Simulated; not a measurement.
# ErH, PBE: a self-consistent calculation at fixed positions

Program: an electronic-structure code (development build), plane waves with its own PAW datasets. The cell is a known structure type with other elements put in, then strained and with its atoms displaced. It was generated, and needn't be a real material.

## Input

Lengths are in Å, energies in eV and positions fractional. Keys for the starting density, mixing and convergence are left out.

```yaml
crystal:
  lattice:
    - [0.016167, 2.600392, 2.553314]
    - [2.577205, 0.007828, 2.561654]
    - [2.606142, 2.637669, -0.02111]
  atoms:
    - { symbol: Er, position: [0.990486, 0.019918, 0.980278] }
    - { symbol: H, position: [0.524368, 0.49154, 0.486885] }
kpoints:
  mp_grid: { grid: [6, 6, 6], shift: [0.0, 0.5, 0.0] }
magnetization:
  spin_polarized: false
scf:
  occupations: { method: fermi_dirac }
  lower_state_search: "off"
hamiltonian:
  pseudopotentials: { kind: paw }
  xc: pbe
basis:
  ecutwfc: 420
```

## Result

- Free energy: -12102.6648 eV per cell, -6051.3324 eV per atom (its zero depends on the PAW datasets)
- Energy extrapolated to zero smearing: -12102.4042 eV per cell
- Valence electrons: 23
- k-points at the start of the run: 108
- Spin: not polarised

Electrons near each atom are the smooth valence density's integral over a sphere (radii in Å: Er 1.40, H 0.66). The spheres may overlap, only waves up to 11 Å⁻¹ are summed, and the values aren't ionic charges.

| Atom | Electrons |
|---|---|
| Er 1 | 19.99 |
| H 2 | 0.60 |

Long-wave Fourier components of the smooth valence density, as its integral over the cell times exp(-iG·r), in electrons:

| h k l | d, Å | Re | Im |
|---|---|---|---|
| 0 0 1 | 3.023 | 13.8 | 1.75 |
| 1 1 1 | 2.990 | 13.8 | 0.87 |
| 0 1 0 | 2.978 | 13.7 | -1.86 |
| 1 0 0 | 2.966 | 13.7 | 0.98 |
| 1 0 1 | 2.615 | 13.7 | 2.37 |
| 0 1 1 | 2.583 | 13.7 | 0.07 |
| 1 1 0 | 2.568 | 13.7 | -0.92 |
| 1 1 2 | 1.854 | 9.63 | 1.73 |
| 0 1 -1 | 1.843 | 9.42 | -2.31 |
| 1 0 -1 | 1.826 | 9.55 | -0.68 |
| 1 -1 0 | 1.822 | 9.40 | 1.62 |
| 2 1 1 | 1.822 | 9.49 | 1.02 |
| 1 2 1 | 1.817 | 9.50 | -0.60 |
| 1 0 2 | 1.586 | 6.82 | 2.24 |

This state isn't known to be the ground state.
